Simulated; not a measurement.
# Mo2S4, r2SCAN: a self-consistent calculation at fixed positions

Program: an electronic-structure code (development build), plane waves with its own PAW datasets. The cell matches entry 9009144 of the Crystallography Open Database, at 1.006 times its volume per atom.

## Input

Lengths are in Å, energies in eV and positions fractional. Keys for the starting density, mixing and convergence are left out.

```yaml
crystal:
  lattice:
    - [3.16672265, 0.0, 0.0]
    - [-1.58336132, 2.74246558, 0.0]
    - [0.0, 0.0, 12.31959718]
  atoms:
    - { symbol: Mo, position: [0.33333, 0.66667, 0.25] }
    - { symbol: Mo, position: [0.66666, 0.33333, 0.75] }
    - { symbol: S, position: [0.33333, 0.66667, 0.629] }
    - { symbol: S, position: [0.66666, 0.33333, 0.129] }
    - { symbol: S, position: [0.33333, 0.66667, 0.871] }
    - { symbol: S, position: [0.66667, 0.33334, 0.371] }
kpoints:
  mp_grid: { grid: [7, 7, 2], shift: [0.0, 0.0, 0.5] }
magnetization:
  spin_polarized: false
scf:
  occupations: { method: fermi_dirac, width: 0.068 }
hamiltonian:
  pseudopotentials: { kind: paw }
  xc: r2scan
basis:
  ecutwfc: 500
```

## Result

- Free energy: -13564.1129 eV per cell, -2260.6855 eV per atom (its zero depends on the PAW datasets)
- Energy extrapolated to zero smearing: -13564.1129 eV per cell
- Valence electrons: 52
- k-points at the start of the run: 8
- Spin: not polarised

Electrons near each atom are the smooth valence density's integral over a sphere (radii in Å: Mo 1.40, S 1.32). The spheres may overlap, only waves up to 11 Å⁻¹ are summed, and the values aren't ionic charges.

| Atom | Electrons |
|---|---|
| Mo 1 | 13.10 |
| Mo 2 | 13.10 |
| S 3 | 5.59 |
| S 4 | 5.59 |
| S 5 | 5.59 |
| S 6 | 5.59 |

Long-wave Fourier components of the smooth valence density, as its integral over the cell times exp(-iG·r), in electrons:

| h k l | d, Å | Re | Im |
|---|---|---|---|
| 0 0 2 | 6.160 | -24.7 | 0.00 |
| 0 0 4 | 3.080 | 5.09 | 0.00 |
| 1 0 0 | 2.743 | -11.5 | 0.00 |
| 0 1 0 | 2.743 | -11.5 | 0.00 |
| 1 -1 0 | 2.743 | -11.5 | 0.00 |
| 1 0 1 | 2.677 | -6.41 | 0.00 |
| 1 0 -1 | 2.677 | 6.41 | 0.00 |
| 0 1 1 | 2.677 | 6.41 | 0.00 |
| 0 1 -1 | 2.677 | -6.41 | 0.00 |
| 1 -1 1 | 2.677 | 6.41 | 0.00 |
| 1 -1 -1 | 2.677 | -6.41 | 0.00 |
| 1 0 2 | 2.505 | 6.38 | 0.00 |
| 1 0 -2 | 2.505 | 6.38 | 0.00 |
| 0 1 2 | 2.505 | 6.38 | 0.00 |

This state isn't known to be the ground state.
